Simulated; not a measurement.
# WCoBa2O6, PBE: a self-consistent calculation at fixed positions

Program: an electronic-structure code (development build), plane waves with its own PAW datasets. The cell is a known structure type with other elements put in, at an estimated volume. It was generated, and needn't be a real material.

## Input

Lengths are in Å, energies in eV and positions fractional. Keys for the starting density, mixing and convergence are left out.

```yaml
crystal:
  lattice:
    - [-2.854691, 2.854691, 4.030497]
    - [2.854691, -2.854691, 4.030497]
    - [2.854691, 2.854691, -4.030497]
  atoms:
    - { symbol: W, position: [0.0, 0.0, 0.0] }
    - { symbol: Co, position: [0.5, 0.5, 0.0] }
    - { symbol: Ba, position: [0.75, 0.25, 0.5] }
    - { symbol: Ba, position: [0.25, 0.75, 0.5] }
    - { symbol: O, position: [0.24, 0.238, 0.478] }
    - { symbol: O, position: [0.238, 0.76, 0.998] }
    - { symbol: O, position: [0.76, 0.762, 0.522] }
    - { symbol: O, position: [0.762, 0.24, 0.002] }
    - { symbol: O, position: [0.236, 0.236, 0.0] }
    - { symbol: O, position: [0.764, 0.764, 0.0] }
kpoints:
  mp_grid: { grid: [4, 4, 5], shift: [0.5, 0.5, 0.5] }
magnetization:
  spin_polarized: false
scf:
  occupations: { method: fermi_dirac }
  lower_state_search: "off"
hamiltonian:
  pseudopotentials: { kind: paw }
  xc: pbe
total_charge: -2
basis:
  ecutwfc: 420
```

## Result

- Free energy: -30794.0351 eV per cell, -3079.4035 eV per atom (its zero depends on the PAW datasets)
- Energy extrapolated to zero smearing: -30793.8579 eV per cell
- Valence electrons: 89
- k-points at the start of the run: 40
- Spin: not polarised

Electrons near each atom are the smooth valence density's integral over a sphere (radii in Å: W 1.40, Co 1.39, Ba 1.40, O 0.95). The spheres may overlap, only waves up to 11 Å⁻¹ are summed, and the values aren't ionic charges.

| Atom | Electrons |
|---|---|
| W 1 | 13.92 |
| Co 2 | 16.82 |
| Ba 3 | 7.51 |
| Ba 4 | 7.51 |
| O 5 | 5.80 |
| O 6 | 5.80 |
| O 7 | 5.80 |
| O 8 | 5.80 |
| O 9 | 5.81 |
| O 10 | 5.81 |

Long-wave Fourier components of the smooth valence density, as its integral over the cell times exp(-iG·r), in electrons:

| h k l | d, Å | Re | Im |
|---|---|---|---|
| 0 1 0 | 4.659 | -2.09 | 0.00 |
| 0 1 -1 | 4.659 | -2.09 | 0.00 |
| 1 0 0 | 4.659 | -2.09 | 0.00 |
| 1 0 -1 | 4.659 | -2.09 | 0.00 |
| 0 0 1 | 4.037 | 23.6 | 0.00 |
| 1 -1 0 | 4.037 | 23.6 | 0.00 |
| 1 1 -1 | 4.030 | 23.7 | 0.00 |
| 1 -1 1 | 2.855 | 16.8 | 0.00 |
| 1 -1 -1 | 2.855 | 16.8 | 0.00 |
| 0 2 -1 | 2.852 | 16.9 | 0.00 |
| 1 1 0 | 2.852 | 16.9 | 0.00 |
| 1 1 -2 | 2.852 | 16.9 | 0.00 |
| 2 0 -1 | 2.852 | 16.9 | 0.00 |
| 0 1 1 | 2.434 | -6.25 | 0.00 |

This state isn't known to be the ground state.
